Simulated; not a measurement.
# Sn4P6, a composed functional: a self-consistent calculation at fixed positions

Program: an electronic-structure code (development build), plane waves with its own PAW datasets. The cell is a known structure type with other elements put in, at an estimated volume. It was generated, and needn't be a real material.

## Input

Lengths are in Å, energies in eV and positions fractional. Keys for the starting density, mixing and convergence are left out.

```yaml
crystal:
  lattice:
    - [3.046344, 5.276421, 0.0]
    - [-3.046344, 5.276421, 0.0]
    - [0.0, -3.517614, 5.370571]
  atoms:
    - { symbol: Sn, position: [0.35731, 0.35731, 0.07193] }
    - { symbol: Sn, position: [0.14269, 0.14269, 0.42807] }
    - { symbol: Sn, position: [0.64269, 0.64269, 0.92807] }
    - { symbol: Sn, position: [0.85731, 0.85731, 0.57193] }
    - { symbol: P, position: [0.548, 0.952, 0.75] }
    - { symbol: P, position: [0.25, 0.548, 0.75] }
    - { symbol: P, position: [0.952, 0.25, 0.75] }
    - { symbol: P, position: [0.452, 0.048, 0.25] }
    - { symbol: P, position: [0.75, 0.452, 0.25] }
    - { symbol: P, position: [0.048, 0.75, 0.25] }
kpoints:
  mp_grid: { grid: [4, 4, 4], shift: [0.0, 0.0, 0.5] }
magnetization:
  spin_polarized: false
scf:
  occupations: { method: gaussian, width: 0.1332 }
  lower_state_search: "off"
hamiltonian:
  pseudopotentials: { kind: paw }
  xc: { exchange: rpw86, correlation: lyp }
basis:
  ecutwfc: 420
```

## Result

- Free energy: -28883.2009 eV per cell, -2888.3201 eV per atom (its zero depends on the PAW datasets)
- Energy extrapolated to zero smearing: -28883.1728 eV per cell
- Valence electrons: 86
- k-points at the start of the run: 10
- Spin: not polarised

Electrons near each atom are the smooth valence density's integral over a sphere (radii in Å: Sn 1.40, P 1.39). The spheres may overlap, only waves up to 11 Å⁻¹ are summed, and the values aren't ionic charges.

| Atom | Electrons |
|---|---|
| Sn 1 | 12.88 |
| Sn 2 | 12.88 |
| Sn 3 | 12.88 |
| Sn 4 | 12.88 |
| P 5 | 5.03 |
| P 6 | 5.03 |
| P 7 | 5.03 |
| P 8 | 5.03 |
| P 9 | 5.03 |
| P 10 | 5.03 |

Long-wave Fourier components of the smooth valence density, as its integral over the cell times exp(-iG·r), in electrons:

| h k l | d, Å | Re | Im |
|---|---|---|---|
| 0 1 -1 | 4.414 | -11.9 | 0.00 |
| 1 1 0 | 4.414 | -11.9 | 0.00 |
| 1 0 -1 | 4.414 | -11.9 | 0.00 |
| 0 1 1 | 3.202 | -29.3 | 0.00 |
| 1 1 -2 | 3.202 | -29.3 | 0.00 |
| 1 0 1 | 3.202 | -29.3 | 0.00 |
| 1 2 -1 | 3.046 | 27.6 | 0.00 |
| 1 -1 0 | 3.046 | 27.6 | 0.00 |
| 2 1 -1 | 3.046 | 27.6 | 0.00 |
| 0 0 2 | 2.685 | 9.63 | 0.00 |
| 1 2 0 | 2.650 | -7.04 | 0.00 |
| 1 2 -2 | 2.650 | 7.04 | 0.00 |
| 2 1 -2 | 2.650 | -7.04 | 0.00 |
| 1 -1 1 | 2.650 | -7.04 | 0.00 |

This state isn't known to be the ground state.
